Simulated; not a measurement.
# Al2P2, PBE: a self-consistent calculation at fixed positions

Program: an electronic-structure code (development build), plane waves with its own PAW datasets. The cell is strained, with displaced atoms. It was generated, and needn't be a real material.

## Input

Lengths are in Å, energies in eV and positions fractional. Keys for the starting density, mixing and convergence are left out.

```yaml
crystal:
  lattice:
    - [-2.540683, 5.283392, 2.67817]
    - [2.651592, 0.042829, 2.70342]
    - [2.72232, 2.746464, -0.0279]
  atoms:
    - { symbol: Al, position: [0.023293, 0.047235, 0.969575] }
    - { symbol: Al, position: [0.513579, 0.476974, 0.988493] }
    - { symbol: P, position: [0.130299, 0.310897, 0.241164] }
    - { symbol: P, position: [0.623067, 0.833376, 0.281931] }
kpoints:
  mp_grid: { grid: [3, 6, 6], shift: [0.5, 0.5, 0.0] }
magnetization:
  spin_polarized: false
scf:
  occupations: { method: fermi_dirac }
  lower_state_search: "off"
hamiltonian:
  pseudopotentials: { kind: paw }
  xc: pbe
basis:
  ecutwfc: 420
```

## Result

- Free energy: -2587.7343 eV per cell, -646.9336 eV per atom (its zero depends on the PAW datasets)
- Energy extrapolated to zero smearing: -2587.7338 eV per cell
- Valence electrons: 16
- k-points at the start of the run: 54
- Spin: not polarised

Electrons near each atom are the smooth valence density's integral over a sphere (radii in Å: Al 1.40, P 1.39). The spheres may overlap, only waves up to 11 Å⁻¹ are summed, and the values aren't ionic charges.

| Atom | Electrons |
|---|---|
| Al 1 | 2.51 |
| Al 2 | 2.48 |
| P 3 | 4.93 |
| P 4 | 4.82 |

Long-wave Fourier components of the smooth valence density, as its integral over the cell times exp(-iG·r), in electrons:

| h k l | d, Å | Re | Im |
|---|---|---|---|
| 1 0 0 | 6.080 | -0.15 | -0.24 |
| 1 0 1 | 3.292 | 0.30 | -0.36 |
| 0 1 0 | 3.254 | 0.28 | -0.42 |
| 0 1 1 | 3.246 | -0.49 | -0.99 |
| 0 0 1 | 3.170 | 0.93 | -4.10 |
| 1 1 1 | 3.127 | 0.10 | 3.90 |
| 1 -1 0 | 3.059 | 2.36 | 3.62 |
| 2 0 0 | 3.040 | 0.94 | -4.09 |
| 1 1 0 | 2.711 | -2.16 | -1.00 |
| 2 0 1 | 2.681 | -2.21 | 0.18 |
| 1 -1 -1 | 2.657 | -2.01 | 0.65 |
| 1 0 -1 | 2.493 | 0.28 | -0.25 |
| 2 1 1 | 2.471 | -0.36 | 0.12 |
| 2 -1 0 | 2.401 | 0.15 | -0.17 |

This state isn't known to be the ground state.
